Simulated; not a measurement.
# CSiH6, a composed functional: a self-consistent calculation at fixed positions

Program: an electronic-structure code (development build), plane waves with its own PAW datasets. The system is an isolated atom, molecule or cluster in a periodic box.

## Input

Lengths are in Å, energies in eV and positions fractional. Keys for the starting density, mixing and convergence are left out.

```yaml
crystal:
  lattice:
    - [11.864101, 0.0, 0.0]
    - [0.0, 11.445989, 0.0]
    - [0.0, 0.0, 11.159607]
  atoms:
    - { symbol: C, position: [0.588525042, 0.520340304, 0.532830694] }
    - { symbol: Si, position: [0.432549153, 0.495725874, 0.516667289] }
    - { symbol: H, position: [0.605415625, 0.614781719, 0.53065318] }
    - { symbol: H, position: [0.628357513, 0.483073936, 0.451991122] }
    - { symbol: H, position: [0.614972123, 0.481101531, 0.604896116] }
    - { symbol: H, position: [0.406028799, 0.385218281, 0.577694484] }
    - { symbol: H, position: [0.371642487, 0.586222922, 0.569920771] }
    - { symbol: H, position: [0.410677264, 0.480955685, 0.395103884] }
kpoints:
  mp_grid: { grid: [1, 1, 1], shift: [0, 0, 0] }
magnetization:
  spin_polarized: false
scf:
  occupations: { method: gaussian, width: 0.0449 }
hamiltonian:
  pseudopotentials: { kind: paw }
  xc: { exchange: pbe, correlation: pbe, exx: { coeff: 0.347 } }
basis:
  ecutwfc: 420
```

## Result

- Free energy: -983.8639 eV per cell, -122.9830 eV per atom (its zero depends on the PAW datasets)
- Valence electrons: 14
- k-points at the start of the run: 1
- Spin: not polarised

Electrons near each atom are the smooth valence density's integral over a sphere (radii in Å: C 1.06, Si 1.40, H 0.66). The spheres may overlap, only waves up to 11 Å⁻¹ are summed, and the values aren't ionic charges.

| Atom | Electrons |
|---|---|
| C 1 | 4.64 |
| Si 2 | 4.36 |
| H 3 | 0.86 |
| H 4 | 0.85 |
| H 5 | 1.04 |
| H 6 | 0.74 |
| H 7 | 0.79 |
| H 8 | 0.79 |

Long-wave Fourier components of the smooth valence density, as its integral over the cell times exp(-iG·r), in electrons:

| h k l | d, Å | Re | Im |
|---|---|---|---|
| 1 0 0 | 11.864 | -11.1 | 0.65 |
| 0 1 0 | 11.446 | -12.7 | 0.54 |
| 0 0 1 | 11.160 | -12.5 | 1.95 |
| 1 1 0 | 8.237 | 9.49 | -1.15 |
| 1 -1 0 | 8.237 | 10.7 | -0.44 |
| 1 0 1 | 8.129 | 9.66 | -2.26 |
| 1 0 -1 | 8.129 | 10.3 | 0.75 |
| 0 1 1 | 7.990 | 11.2 | -2.22 |
| 0 1 -1 | 7.990 | 11.5 | 1.06 |
| 1 1 1 | 6.627 | -8.02 | 2.44 |
| 1 1 -1 | 6.627 | -8.98 | 0.07 |
| 1 -1 1 | 6.627 | -9.32 | 1.81 |
| 1 -1 -1 | 6.627 | -9.91 | -0.89 |
| 2 0 0 | 5.932 | 4.42 | -0.98 |

This state isn't known to be the ground state.
